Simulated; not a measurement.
# Rb2CrCl3, a composed functional: a self-consistent calculation at fixed positions

Program: an electronic-structure code (development build), plane waves with its own PAW datasets. The cell is a crystal's, with a point defect. It was generated, and needn't be a real material.

## Input

Lengths are in Å, energies in eV and positions fractional. Keys for the starting density, mixing and convergence are left out.

```yaml
crystal:
  lattice:
    - [0.025014, 5.089054, -0.011491]
    - [5.009423, 0.025014, -0.015621]
    - [2.541171, 2.574654, -7.574327]
  atoms:
    - { symbol: Rb, position: [0.387295, 0.359568, 0.250953] }
    - { symbol: Rb, position: [0.635615, 0.661208, 0.726684] }
    - { symbol: Cr, position: [0.99173, 0.008352, 0.009993] }
    - { symbol: Cl, position: [0.637946, 0.171486, 0.68287] }
    - { symbol: Cl, position: [0.169425, 0.643157, 0.675826] }
    - { symbol: Cl, position: [0.846899, 0.347766, 0.329722] }
kpoints:
  mp_grid: { grid: [4, 4, 3], shift: [0.5, 0.0, 0.5] }
magnetization:
  spin_polarized: false
scf:
  occupations: { method: fermi_dirac }
  lower_state_search: "off"
hamiltonian:
  pseudopotentials: { kind: paw }
  xc: { exchange: { pbe: 0.23, rpbe: 0.77 }, correlation: pbe }
basis:
  ecutwfc: 420
```

## Result

- Free energy: -13169.7473 eV per cell, -2194.9579 eV per atom (its zero depends on the PAW datasets)
- Energy extrapolated to zero smearing: -13169.4728 eV per cell
- Valence electrons: 53
- k-points at the start of the run: 24
- Spin: not polarised

Electrons near each atom are the smooth valence density's integral over a sphere (radii in Å: Rb 1.40, Cr 1.40, Cl 1.28). The spheres may overlap, only waves up to 11 Å⁻¹ are summed, and the values aren't ionic charges.

| Atom | Electrons |
|---|---|
| Rb 1 | 7.59 |
| Rb 2 | 7.81 |
| Cr 3 | 12.52 |
| Cl 4 | 6.31 |
| Cl 5 | 6.30 |
| Cl 6 | 6.27 |

Long-wave Fourier components of the smooth valence density, as its integral over the cell times exp(-iG·r), in electrons:

| h k l | d, Å | Re | Im |
|---|---|---|---|
| 0 0 1 | 7.561 | 3.01 | 5.28 |
| 1 0 1 | 4.830 | 6.45 | -5.50 |
| 1 0 0 | 4.816 | 4.74 | 5.16 |
| 0 1 1 | 4.764 | 0.31 | 2.85 |
| 0 1 0 | 4.746 | 0.10 | -5.07 |
| 0 0 2 | 3.780 | -8.58 | -6.22 |
| 1 0 2 | 3.589 | 14.1 | 0.27 |
| 1 1 1 | 3.588 | 7.21 | -1.21 |
| 1 0 -1 | 3.573 | 13.3 | 1.80 |
| 0 1 2 | 3.564 | 21.8 | -0.26 |
| 1 -1 0 | 3.552 | 7.15 | 0.78 |
| 0 1 -1 | 3.542 | 23.2 | -1.07 |
| 1 1 2 | 3.251 | 15.9 | -5.02 |
| 1 1 0 | 3.232 | 12.5 | 3.79 |

This state isn't known to be the ground state.
